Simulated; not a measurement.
# Tl4Mo2O8, PBE +U: a self-consistent calculation at fixed positions

Program: an electronic-structure code (development build), plane waves with its own PAW datasets. The cell matches entry 2009101 of the Crystallography Open Database, at 1.007 times its volume per atom.

## Input

Lengths are in Å, energies in eV and positions fractional. Keys for the starting density, mixing and convergence are left out.

```yaml
crystal:
  lattice:
    - [6.2796963, 0.0, 0.0]
    - [-3.13984815, 5.43838135, 0.0]
    - [0.0, 0.0, 8.12071164]
  atoms:
    - { symbol: Tl, position: [0.0, 0.0, 0.0] }
    - { symbol: Tl, position: [0.0, 0.0, 0.5] }
    - { symbol: Tl, position: [0.66667, 0.33333, 0.17374] }
    - { symbol: Tl, position: [0.33333, 0.66667, 0.82626] }
    - { symbol: Mo, position: [0.66667, 0.33333, 0.6878] }
    - { symbol: Mo, position: [0.33333, 0.66667, 0.3122] }
    - { symbol: O, position: [0.66667, 0.33333, 0.478] }
    - { symbol: O, position: [0.33333, 0.66667, 0.522] }
    - { symbol: O, position: [0.1852, 0.8148, 0.235] }
    - { symbol: O, position: [0.1852, 0.3704, 0.235] }
    - { symbol: O, position: [0.6296, 0.8148, 0.235] }
    - { symbol: O, position: [0.8148, 0.1852, 0.765] }
    - { symbol: O, position: [0.3704, 0.1852, 0.765] }
    - { symbol: O, position: [0.8148, 0.6296, 0.765] }
kpoints:
  mp_grid: { grid: [4, 4, 3], shift: [0.0, 0.0, 0.0] }
magnetization:
  spin_polarized: false
scf:
  occupations: { method: fermi_dirac }
hamiltonian:
  pseudopotentials: { kind: paw }
  xc: pbe
  hubbard:
    projectors: all-electron-ortho-atomic
    sites: [{ species: Mo, l: d, u_eff: 2.59 }]
basis:
  ecutwfc: 420
```

## Result

- Free energy: -60223.3974 eV per cell, -4301.6712 eV per atom (its zero depends on the PAW datasets)
- Energy extrapolated to zero smearing: -60223.3974 eV per cell
- Valence electrons: 128
- k-points at the start of the run: 9
- Spin: not polarised

Electrons near each atom are the smooth valence density's integral over a sphere (radii in Å: Tl 1.40, Mo 1.40, O 0.95). The spheres may overlap, only waves up to 11 Å⁻¹ are summed, and the values aren't ionic charges.

| Atom | Electrons |
|---|---|
| Tl 1 | 11.14 |
| Tl 2 | 11.09 |
| Tl 3 | 11.11 |
| Tl 4 | 11.11 |
| Mo 5 | 15.05 |
| Mo 6 | 15.05 |
| O 7 | 5.80 |
| O 8 | 5.80 |
| O 9 | 5.76 |
| O 10 | 5.76 |
| O 11 | 5.76 |
| O 12 | 5.76 |
| O 13 | 5.76 |
| O 14 | 5.76 |

Eigenvalues of the Hubbard occupation matrices (for one spin):

- Mo 5 4d: 0.41 0.41 0.41 0.41 0.42
- Mo 6 4d: 0.41 0.41 0.41 0.41 0.42

Long-wave Fourier components of the smooth valence density, as its integral over the cell times exp(-iG·r), in electrons:

| h k l | d, Å | Re | Im |
|---|---|---|---|
| 0 0 1 | 8.121 | -7.04 | 0.00 |
| 0 1 0 | 5.438 | -5.06 | 0.00 |
| 1 0 0 | 5.438 | -5.06 | 0.00 |
| 1 -1 0 | 5.438 | -5.06 | 0.00 |
| 0 1 1 | 4.519 | 17.3 | 0.00 |
| 0 1 -1 | 4.519 | -7.44 | 0.00 |
| 1 0 1 | 4.519 | -7.44 | 0.00 |
| 1 0 -1 | 4.519 | 17.3 | 0.00 |
| 1 -1 1 | 4.519 | 17.3 | 0.00 |
| 1 -1 -1 | 4.519 | -7.44 | 0.00 |
| 0 0 2 | 4.060 | -26.6 | 0.00 |
| 0 1 2 | 3.254 | 3.13 | 0.00 |
| 0 1 -2 | 3.254 | 35.8 | 0.00 |
| 1 0 2 | 3.254 | 35.8 | 0.00 |

This state isn't known to be the ground state.
